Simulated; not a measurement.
# TaCuN2, PBE: a self-consistent calculation at fixed positions

Program: an electronic-structure code (development build), plane waves with its own PAW datasets. The cell is a slab in vacuum. It was generated, and needn't be a real material.

## Input

Lengths are in Å, energies in eV and positions fractional. Keys for the starting density, mixing and convergence are left out.

```yaml
crystal:
  lattice:
    - [3.231699, 0.0, 0.0]
    - [-1.606563, 6.008017, 0.0]
    - [0.0, 0.0, 18.8447448]
  atoms:
    - { symbol: Ta, position: [0.872497, 0.432104, 0.54894587] }
    - { symbol: Cu, position: [0.183954, 0.960849, 0.47003066], spin: -1.02 }
    - { symbol: "N", position: [0.318123, 0.329913, 0.48934608] }
    - { symbol: "N", position: [0.953252, 0.653435, 0.45105413] }
kpoints:
  mp_grid: { grid: [6, 3, 1], shift: [0.0, 0.5, 0.0] }
magnetization:
  spin_polarized: true
scf:
  occupations: { method: fermi_dirac }
  lower_state_search: "off"
hamiltonian:
  pseudopotentials: { kind: paw }
  xc: pbe
efield:
  axis: 3
  dipole_correction: true
  amplitude: 0.138
basis:
  ecutwfc: 420
```

## Result

- Free energy: -17319.2992 eV per cell, -4329.8248 eV per atom (its zero depends on the PAW datasets)
- Valence electrons: 42
- Spin: collinear
- Total spin moment of the cell: about 0.0 μB

Electrons near each atom are the smooth valence density's integral over a sphere (radii in Å: Ta 1.40, Cu 1.40, N 1.02). The spheres may overlap, only waves up to 11 Å⁻¹ are summed, and the values aren't ionic charges. The spin moments are the program's own, from other spheres that don't overlap.

| Atom | Electrons | Spin moment, μB |
|---|---|---|
| Ta 1 | 11.07 | 0.28 |
| Cu 2 | 18.33 | -0.12 |
| N 3 | 4.72 | -0.09 |
| N 4 | 4.43 | -0.69 |

Long-wave Fourier components of the smooth valence density, as the integral over the cell of the density times exp(-iG·r), in electrons:

| h k l | d, Å | Re | Im |
|---|---|---|---|
| 0 0 1 | 18.845 | -40.3 | -1.59 |
| 0 0 2 | 9.422 | 35.5 | 3.44 |
| 0 0 3 | 6.282 | -28.7 | -5.57 |
| 0 1 0 | 6.008 | 2.54 | -0.28 |
| 0 1 1 | 5.724 | 0.01 | -4.71 |
| 0 1 -1 | 5.724 | -5.87 | 5.28 |
| 0 1 2 | 5.066 | -1.46 | 9.02 |
| 0 1 -2 | 5.066 | 9.35 | -9.67 |
| 0 0 4 | 4.711 | 21.1 | 7.78 |
| 0 1 3 | 4.342 | 1.90 | -12.2 |
| 0 1 -3 | 4.342 | -12.2 | 13.0 |
| 0 0 5 | 3.769 | -13.6 | -9.77 |
| 0 1 4 | 3.707 | -1.64 | 14.0 |
| 0 1 -4 | 3.707 | 14.0 | -15.2 |

This state isn't known to be the ground state.
